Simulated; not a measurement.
# Cr4Si2O8, r2SCAN: a self-consistent calculation at fixed positions

Program: an electronic-structure code (development build), plane waves with its own PAW datasets. The cell is a known structure type with other elements put in, at an estimated volume. It was generated, and needn't be a real material.

## Input

Lengths are in Å, energies in eV and positions fractional. Keys for the starting density, mixing and convergence are left out.

```yaml
crystal:
  lattice:
    - [0.0, 4.16533368, 4.16533368]
    - [4.16533368, 0.0, 4.16533368]
    - [4.16533368, 4.16533368, 0.0]
  atoms:
    - { symbol: Cr, position: [0.5, 0.5, 0.5] }
    - { symbol: Cr, position: [0.0, 0.5, 0.5] }
    - { symbol: Cr, position: [0.5, 0.5, 0.0] }
    - { symbol: Cr, position: [0.5, 0.0, 0.5] }
    - { symbol: Si, position: [0.125, 0.125, 0.125] }
    - { symbol: Si, position: [0.875, 0.875, 0.875] }
    - { symbol: O, position: [0.2409, 0.2409, 0.2409] }
    - { symbol: O, position: [0.2227, 0.7591, 0.7591] }
    - { symbol: O, position: [0.2409, 0.2409, 0.7773] }
    - { symbol: O, position: [0.7591, 0.2227, 0.7591] }
    - { symbol: O, position: [0.7773, 0.2409, 0.2409] }
    - { symbol: O, position: [0.7591, 0.7591, 0.7591] }
    - { symbol: O, position: [0.2409, 0.7773, 0.2409] }
    - { symbol: O, position: [0.7591, 0.7591, 0.2227] }
kpoints:
  mp_grid: { grid: [4, 4, 4], shift: [0.0, 0.0, 0.0] }
magnetization:
  spin_polarized: false
scf:
  occupations: { method: fermi_dirac }
  lower_state_search: "off"
hamiltonian:
  pseudopotentials: { kind: paw }
  xc: r2scan
basis:
  ecutwfc: 500
```

## Result

- Free energy: -19361.7214 eV per cell, -1382.9801 eV per atom (its zero depends on the PAW datasets)
- Energy extrapolated to zero smearing: -19361.5469 eV per cell
- Valence electrons: 112
- k-points at the start of the run: 8
- Spin: not polarised

Electrons near each atom are the smooth valence density's integral over a sphere (radii in Å: Cr 1.40, Si 1.40, O 0.95). The spheres may overlap, only waves up to 11 Å⁻¹ are summed, and the values aren't ionic charges.

| Atom | Electrons |
|---|---|
| Cr 1 | 13.33 |
| Cr 2 | 13.33 |
| Cr 3 | 13.33 |
| Cr 4 | 13.33 |
| Si 5 | 6.45 |
| Si 6 | 6.45 |
| O 7 | 5.84 |
| O 8 | 5.84 |
| O 9 | 5.84 |
| O 10 | 5.84 |
| O 11 | 5.84 |
| O 12 | 5.84 |
| O 13 | 5.84 |
| O 14 | 5.84 |

Long-wave Fourier components of the smooth valence density, as its integral over the cell times exp(-iG·r), in electrons:

| h k l | d, Å | Re | Im |
|---|---|---|---|
| 0 0 1 | 4.810 | -16.5 | 0.00 |
| 0 1 0 | 4.810 | -16.5 | 0.00 |
| 1 0 0 | 4.810 | -16.5 | 0.00 |
| 1 1 1 | 4.810 | 16.5 | 0.00 |
| 0 1 -1 | 2.945 | 2.15 | 0.00 |
| 1 0 -1 | 2.945 | 2.15 | 0.00 |
| 1 1 2 | 2.945 | -2.15 | 0.00 |
| 1 2 1 | 2.945 | -2.15 | 0.00 |
| 1 -1 0 | 2.945 | 2.15 | 0.00 |
| 2 1 1 | 2.945 | -2.15 | 0.00 |
| 0 1 2 | 2.512 | -18.0 | 0.00 |
| 0 2 1 | 2.512 | -18.0 | 0.00 |
| 1 0 2 | 2.512 | -18.0 | 0.00 |
| 1 2 2 | 2.512 | -18.0 | 0.00 |

This state isn't known to be the ground state.
